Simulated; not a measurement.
# Yb2, PBE: a self-consistent calculation at fixed positions

Program: an electronic-structure code (development build), plane waves with its own PAW datasets. The cell is a known structure type with other elements put in, then strained and with its atoms displaced. It was generated, and needn't be a real material.

## Input

Lengths are in Å, energies in eV and positions fractional. Keys for the starting density, mixing and convergence are left out.

```yaml
crystal:
  lattice:
    - [1.741385, 3.024933, -0.018758]
    - [-1.70199, 3.002188, -0.026298]
    - [0.011857, -0.040906, 5.507595]
  atoms:
    - { symbol: Yb, position: [0.263385, 0.362195, 0.266638] }
    - { symbol: Yb, position: [0.664325, 0.673822, 0.768049] }
kpoints:
  mp_grid: { grid: [6, 6, 3], shift: [0.5, 0.5, 0.0] }
magnetization:
  spin_polarized: false
scf:
  occupations: { method: fermi_dirac }
  lower_state_search: "off"
hamiltonian:
  pseudopotentials: { kind: paw }
  xc: pbe
basis:
  ecutwfc: 420
```

## Result

- Free energy: -27589.8893 eV per cell, -13794.9447 eV per atom (its zero depends on the PAW datasets)
- Energy extrapolated to zero smearing: -27589.8101 eV per cell
- Valence electrons: 48
- k-points at the start of the run: 54
- Spin: not polarised

Electrons near each atom are the smooth valence density's integral over a sphere (radii in Å: Yb 1.40). The spheres may overlap, only waves up to 11 Å⁻¹ are summed, and the values aren't ionic charges.

| Atom | Electrons |
|---|---|
| Yb 1 | 22.12 |
| Yb 2 | 22.12 |

Long-wave Fourier components of the smooth valence density, as its integral over the cell times exp(-iG·r), in electrons:

| h k l | d, Å | Re | Im |
|---|---|---|---|
| 0 0 1 | 5.507 | 0.19 | -0.02 |
| 1 1 0 | 3.013 | -20.2 | -2.31 |
| 1 0 0 | 3.007 | -9.75 | -2.25 |
| 0 1 0 | 2.973 | -18.0 | 2.05 |
| 0 0 2 | 2.753 | -30.3 | 6.72 |
| 1 1 -1 | 2.660 | -23.4 | -5.30 |
| 1 0 -1 | 2.643 | 27.2 | 9.50 |
| 1 0 1 | 2.635 | -28.6 | -3.40 |
| 0 1 -1 | 2.628 | 25.0 | -0.10 |
| 1 1 1 | 2.627 | 23.6 | 0.12 |
| 0 1 1 | 2.604 | -24.4 | 5.50 |
| 1 1 -2 | 2.048 | 14.2 | 4.90 |
| 1 0 -2 | 2.034 | 6.92 | 3.30 |
| 0 1 -2 | 2.031 | 13.7 | 1.44 |

This state isn't known to be the ground state.
